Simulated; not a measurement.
# Al2V2Na2, PBE +U: a self-consistent calculation at fixed positions

Program: an electronic-structure code (development build), plane waves with its own PAW datasets. The cell is a known structure type with other elements put in, at an estimated volume. It was generated, and needn't be a real material.

## Input

Lengths are in Å, energies in eV and positions fractional. Keys for the starting density, mixing and convergence are left out.

```yaml
crystal:
  lattice:
    - [4.066579, 0.0, 0.0]
    - [0.0, 4.066579, 0.0]
    - [0.0, 0.0, 7.256902]
  atoms:
    - { symbol: Al, position: [0.75, 0.25, 0.0] }
    - { symbol: Al, position: [0.25, 0.75, 0.0] }
    - { symbol: V, position: [0.25, 0.25, 0.223], spin: 2, spin_axis: [-0.08705, -0.99525, -0.04366] }
    - { symbol: V, position: [0.75, 0.75, 0.777], spin: 2, spin_axis: [-0.48282, 0.39963, 0.77922] }
    - { symbol: Na, position: [0.25, 0.25, 0.622] }
    - { symbol: Na, position: [0.75, 0.75, 0.378] }
kpoints:
  mp_grid: { grid: [5, 5, 3], shift: [0.0, 0.0, 0.0] }
magnetization:
  noncollinear: true
  spin_orbit: false
scf:
  occupations: { method: fermi_dirac, width: 0.0371 }
hamiltonian:
  pseudopotentials: { kind: paw }
  xc: pbe
  hubbard:
    projectors: all-electron-ortho-atomic
    sites: [{ species: V, l: d, u_eff: 6.71 }]
basis:
  ecutwfc: 420
```

## Result

- Free energy: -9862.4260 eV per cell, -1643.7377 eV per atom (its zero depends on the PAW datasets)
- Energy extrapolated to zero smearing: -9862.4235 eV per cell
- Valence electrons: 50
- k-points at the start of the run: 75
- Spin: spinor wavefunctions
- Total spin moment of the cell: about (-4.0, -4.1, 5.1) μB

Electrons near each atom are the smooth valence density's integral over a sphere (radii in Å: Al 1.40, V 1.40, Na 1.40). The spheres may overlap, only waves up to 11 Å⁻¹ are summed, and the values aren't ionic charges. The spin moments are the program's own, under a smooth weight round each atom that overlaps its neighbours', so an atom can show some of a neighbour's spin and they needn't add up to the total.

| Atom | Electrons | Spin moment (x, y, z), μB |
|---|---|---|
| Al 1 | 2.23 | -0.04, -0.05, 0.06 |
| Al 2 | 2.23 | -0.04, -0.05, 0.06 |
| V 3 | 12.08 | -1.47, -1.53, 1.89 |
| V 4 | 12.08 | -1.47, -1.53, 1.89 |
| Na 5 | 8.40 | -0.04, -0.04, 0.05 |
| Na 6 | 8.40 | -0.04, -0.04, 0.05 |

Eigenvalues of the Hubbard occupation matrices (spin and orbital together):

- V 3 3d: 0.01 0.02 0.03 0.03 0.04 0.07 0.92 0.92 0.93 0.96
- V 4 3d: 0.01 0.02 0.03 0.03 0.04 0.07 0.92 0.92 0.93 0.96

Long-wave Fourier components of the smooth valence density, as its integral over the cell times exp(-iG·r), in electrons:

| h k l | d, Å | Re | Im |
|---|---|---|---|
| 0 0 1 | 7.257 | -3.38 | 0.00 |
| 0 0 2 | 3.628 | -15.4 | 0.00 |
| 0 1 1 | 3.547 | -8.55 | 0.00 |
| 0 1 -1 | 3.547 | 8.55 | 0.00 |
| 1 0 1 | 3.547 | -8.55 | 0.00 |
| 1 0 -1 | 3.547 | 8.55 | 0.00 |
| 1 1 0 | 2.876 | -28.6 | 0.00 |
| 1 -1 0 | 2.876 | 28.6 | 0.00 |
| 0 1 2 | 2.707 | -17.9 | 0.00 |
| 0 1 -2 | 2.707 | 17.9 | 0.00 |
| 1 0 2 | 2.707 | -17.9 | 0.00 |
| 1 0 -2 | 2.707 | 17.9 | 0.00 |
| 1 1 1 | 2.673 | 6.90 | 0.00 |
| 1 1 -1 | 2.673 | 6.90 | 0.00 |

A later search on this cell and these settings reached a lower state, so the state above isn't the ground state.
